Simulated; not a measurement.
# FeSc3P4, PBE: a self-consistent calculation at fixed positions

Program: an electronic-structure code (development build), plane waves with its own PAW datasets. The cell is a known structure type with other elements put in, then strained and with its atoms displaced. It was generated, and needn't be a real material.

## Input

Lengths are in Å, energies in eV and positions fractional. Keys for the starting density, mixing and convergence are left out.

```yaml
crystal:
  lattice:
    - [0.083096, 4.866878, 0.057502]
    - [3.701345, 0.063887, 0.013698]
    - [1.867629, 2.386016, -6.677139]
  atoms:
    - { symbol: Fe, position: [0.023963, 0.50217, 3.5e-05] }
    - { symbol: Sc, position: [0.469524, 0.977005, 0.043123] }
    - { symbol: Sc, position: [0.834401, 0.814603, 0.377631] }
    - { symbol: Sc, position: [0.187687, 0.228863, 0.597412] }
    - { symbol: P, position: [0.466101, 0.626517, 0.741806] }
    - { symbol: P, position: [0.823767, 0.635954, 0.738461] }
    - { symbol: P, position: [0.593305, 0.348492, 0.215915] }
    - { symbol: P, position: [0.235319, 0.374231, 0.252596] }
kpoints:
  mp_grid: { grid: [4, 5, 3], shift: [0.0, 0.0, 0.5] }
magnetization:
  spin_polarized: false
scf:
  occupations: { method: fermi_dirac }
  lower_state_search: "off"
hamiltonian:
  pseudopotentials: { kind: paw }
  xc: pbe
basis:
  ecutwfc: 420
```

## Result

- Free energy: -13910.8635 eV per cell, -1738.8579 eV per atom (its zero depends on the PAW datasets)
- Energy extrapolated to zero smearing: -13910.7588 eV per cell
- Valence electrons: 69
- k-points at the start of the run: 31
- Spin: not polarised

Electrons near each atom are the smooth valence density's integral over a sphere (radii in Å: Fe 1.40, Sc 1.40, P 1.39). The spheres may overlap, only waves up to 11 Å⁻¹ are summed, and the values aren't ionic charges.

| Atom | Electrons |
|---|---|
| Fe 1 | 16.08 |
| Sc 2 | 10.09 |
| Sc 3 | 9.86 |
| Sc 4 | 9.90 |
| P 5 | 5.54 |
| P 6 | 5.62 |
| P 7 | 6.02 |
| P 8 | 6.00 |

Long-wave Fourier components of the smooth valence density, as its integral over the cell times exp(-iG·r), in electrons:

| h k l | d, Å | Re | Im |
|---|---|---|---|
| 0 0 1 | 6.711 | 9.65 | -3.70 |
| 1 0 0 | 4.607 | 8.72 | -3.43 |
| 1 0 1 | 4.539 | 4.81 | -0.48 |
| 0 1 0 | 3.573 | -7.97 | 0.49 |
| 0 1 1 | 3.561 | -6.72 | -1.92 |
| 0 0 2 | 3.356 | 12.0 | -4.75 |
| 1 0 -1 | 3.332 | -4.44 | -3.40 |
| 1 0 2 | 3.255 | -1.76 | 0.09 |
| 1 1 1 | 2.994 | -1.16 | -0.47 |
| 1 -1 0 | 2.897 | -2.42 | 1.49 |
| 0 1 -1 | 2.861 | -10.4 | 4.51 |
| 0 1 2 | 2.842 | -12.4 | -1.75 |
| 1 1 0 | 2.755 | -24.9 | 1.96 |
| 1 1 2 | 2.715 | -25.4 | 2.65 |

This state isn't known to be the ground state.
